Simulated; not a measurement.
# Pd2V6, PBE: a self-consistent calculation at fixed positions

Program: an electronic-structure code (development build), plane waves with its own PAW datasets. The cell is a known structure type with other elements put in, at an estimated volume. It was generated, and needn't be a real material.

## Input

Lengths are in Å, energies in eV and positions fractional. Keys for the starting density, mixing and convergence are left out.

```yaml
crystal:
  lattice:
    - [4.731139, 0.0, 0.0]
    - [0.0, 4.731139, 0.0]
    - [0.0, 0.0, 4.731139]
  atoms:
    - { symbol: Pd, position: [0.0, 0.0, 0.0] }
    - { symbol: Pd, position: [0.5, 0.5, 0.5] }
    - { symbol: V, position: [0.25, 0.0, 0.5] }
    - { symbol: V, position: [0.5, 0.75, 0.0] }
    - { symbol: V, position: [0.75, 0.0, 0.5] }
    - { symbol: V, position: [0.5, 0.25, 0.0] }
    - { symbol: V, position: [0.0, 0.5, 0.75] }
    - { symbol: V, position: [0.0, 0.5, 0.25] }
kpoints:
  mp_grid: { grid: [4, 4, 4], shift: [0.0, 0.0, 0.0] }
magnetization:
  spin_polarized: false
scf:
  occupations: { method: fermi_dirac }
  lower_state_search: "off"
hamiltonian:
  pseudopotentials: { kind: paw }
  xc: pbe
basis:
  ecutwfc: 420
```

## Result

- Free energy: -31421.3181 eV per cell, -3927.6648 eV per atom (its zero depends on the PAW datasets)
- Energy extrapolated to zero smearing: -31421.1446 eV per cell
- Valence electrons: 114
- k-points at the start of the run: 10
- Spin: not polarised

Electrons near each atom are the smooth valence density's integral over a sphere (radii in Å: Pd 1.40, V 1.40). The spheres may overlap, only waves up to 11 Å⁻¹ are summed, and the values aren't ionic charges.

| Atom | Electrons |
|---|---|
| Pd 1 | 17.76 |
| Pd 2 | 17.76 |
| V 3 | 12.56 |
| V 4 | 12.56 |
| V 5 | 12.56 |
| V 6 | 12.56 |
| V 7 | 12.56 |
| V 8 | 12.56 |

Long-wave Fourier components of the smooth valence density, as its integral over the cell times exp(-iG·r), in electrons:

| h k l | d, Å | Re | Im |
|---|---|---|---|
| 0 1 1 | 3.345 | 7.09 | 0.00 |
| 0 1 -1 | 3.345 | 7.09 | 0.00 |
| 1 0 1 | 3.345 | 7.09 | 0.00 |
| 1 0 -1 | 3.345 | 7.09 | 0.00 |
| 1 1 0 | 3.345 | 7.09 | 0.00 |
| 1 -1 0 | 3.345 | 7.09 | 0.00 |
| 0 0 2 | 2.366 | 32.2 | 0.00 |
| 0 2 0 | 2.366 | 32.2 | 0.00 |
| 2 0 0 | 2.366 | 32.2 | 0.00 |
| 0 1 2 | 2.116 | 24.1 | 0.00 |
| 0 1 -2 | 2.116 | 24.1 | 0.00 |
| 0 2 1 | 2.116 | -24.1 | 0.00 |
| 0 2 -1 | 2.116 | -24.1 | 0.00 |
| 1 0 2 | 2.116 | -24.1 | 0.00 |

This state isn't known to be the ground state.
